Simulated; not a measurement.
# Ni6Ga9, a composed functional: a self-consistent calculation at fixed positions

Program: an electronic-structure code (development build), plane waves with its own PAW datasets. The cell is a slab in vacuum. It was generated, and needn't be a real material.

## Input

Lengths are in Å, energies in eV and positions fractional. Keys for the starting density, mixing and convergence are left out.

```yaml
crystal:
  lattice:
    - [3.906618, 0.0, 0.0]
    - [2.086404, 3.446765, 0.0]
    - [0.0, 0.0, 22.964194]
  atoms:
    - { symbol: Ni, position: [0.423199, 0.457808, 0.183495] }
    - { symbol: Ni, position: [0.461734, 0.562355, 0.402654] }
    - { symbol: Ni, position: [0.519087, 0.591729, 0.606779] }
    - { symbol: Ni, position: [0.68619, 0.745933, 0.125837] }
    - { symbol: Ni, position: [0.755783, 0.818498, 0.346174] }
    - { symbol: Ni, position: [0.779197, 0.90739, 0.554013] }
    - { symbol: Ga, position: [0.036399, 0.093369, 0.16112] }
    - { symbol: Ga, position: [0.112914, 0.230722, 0.37925] }
    - { symbol: Ga, position: [0.200104, 0.260657, 0.585126] }
    - { symbol: Ga, position: [0.382022, 0.379851, 0.071022] }
    - { symbol: Ga, position: [0.477335, 0.449029, 0.285396] }
    - { symbol: Ga, position: [0.481549, 0.55137, 0.495094] }
    - { symbol: Ga, position: [0.633746, 0.698534, 0.016779] }
    - { symbol: Ga, position: [0.783452, 0.806995, 0.233165] }
    - { symbol: Ga, position: [0.785434, 0.856918, 0.442334] }
kpoints:
  mp_grid: { grid: [5, 5, 1], shift: [0.5, 0.5, 0.0] }
magnetization:
  spin_polarized: false
scf:
  occupations: { method: fermi_dirac }
  lower_state_search: "off"
hamiltonian:
  pseudopotentials: { kind: paw }
  xc: { exchange: r2scan, correlation: pbe }
basis:
  ecutwfc: 500
```

## Result

- Free energy: -69174.2853 eV per cell, -4611.6190 eV per atom (its zero depends on the PAW datasets)
- Energy extrapolated to zero smearing: -69174.1678 eV per cell
- Valence electrons: 225
- k-points at the start of the run: 13
- Spin: not polarised

Electrons near each atom are the smooth valence density's integral over a sphere (radii in Å: Ni 1.38, Ga 1.40). The spheres may overlap, only waves up to 11 Å⁻¹ are summed, and the values aren't ionic charges.

| Atom | Electrons |
|---|---|
| Ni 1 | 18.34 |
| Ni 2 | 18.47 |
| Ni 3 | 17.70 |
| Ni 4 | 18.03 |
| Ni 5 | 18.22 |
| Ni 6 | 18.07 |
| Ga 7 | 12.68 |
| Ga 8 | 12.67 |
| Ga 9 | 12.63 |
| Ga 10 | 12.17 |
| Ga 11 | 12.21 |
| Ga 12 | 12.46 |
| Ga 13 | 11.88 |
| Ga 14 | 12.43 |
| Ga 15 | 12.65 |

Long-wave Fourier components of the smooth valence density, as its integral over the cell times exp(-iG·r), in electrons:

| h k l | d, Å | Re | Im |
|---|---|---|---|
| 0 0 1 | 22.964 | -51.5 | -87.5 |
| 0 0 2 | 11.482 | 25.2 | -36.2 |
| 0 0 3 | 7.655 | -12.7 | -1.88 |
| 0 0 4 | 5.741 | -40.8 | -13.8 |
| 0 0 5 | 4.593 | 46.7 | 27.4 |
| 0 0 6 | 3.827 | -12.6 | -14.0 |
| 1 1 0 | 3.454 | -4.03 | 11.3 |
| 0 1 0 | 3.447 | -32.3 | 39.9 |
| 1 1 1 | 3.416 | 7.33 | -6.40 |
| 1 1 -1 | 3.416 | -22.9 | -10.4 |
| 0 1 1 | 3.409 | 14.2 | 1.40 |
| 0 1 -1 | 3.409 | -13.9 | -21.5 |
| 1 0 0 | 3.342 | -52.2 | 32.7 |
| 1 1 2 | 3.308 | -9.61 | -8.40 |

This state isn't known to be the ground state.
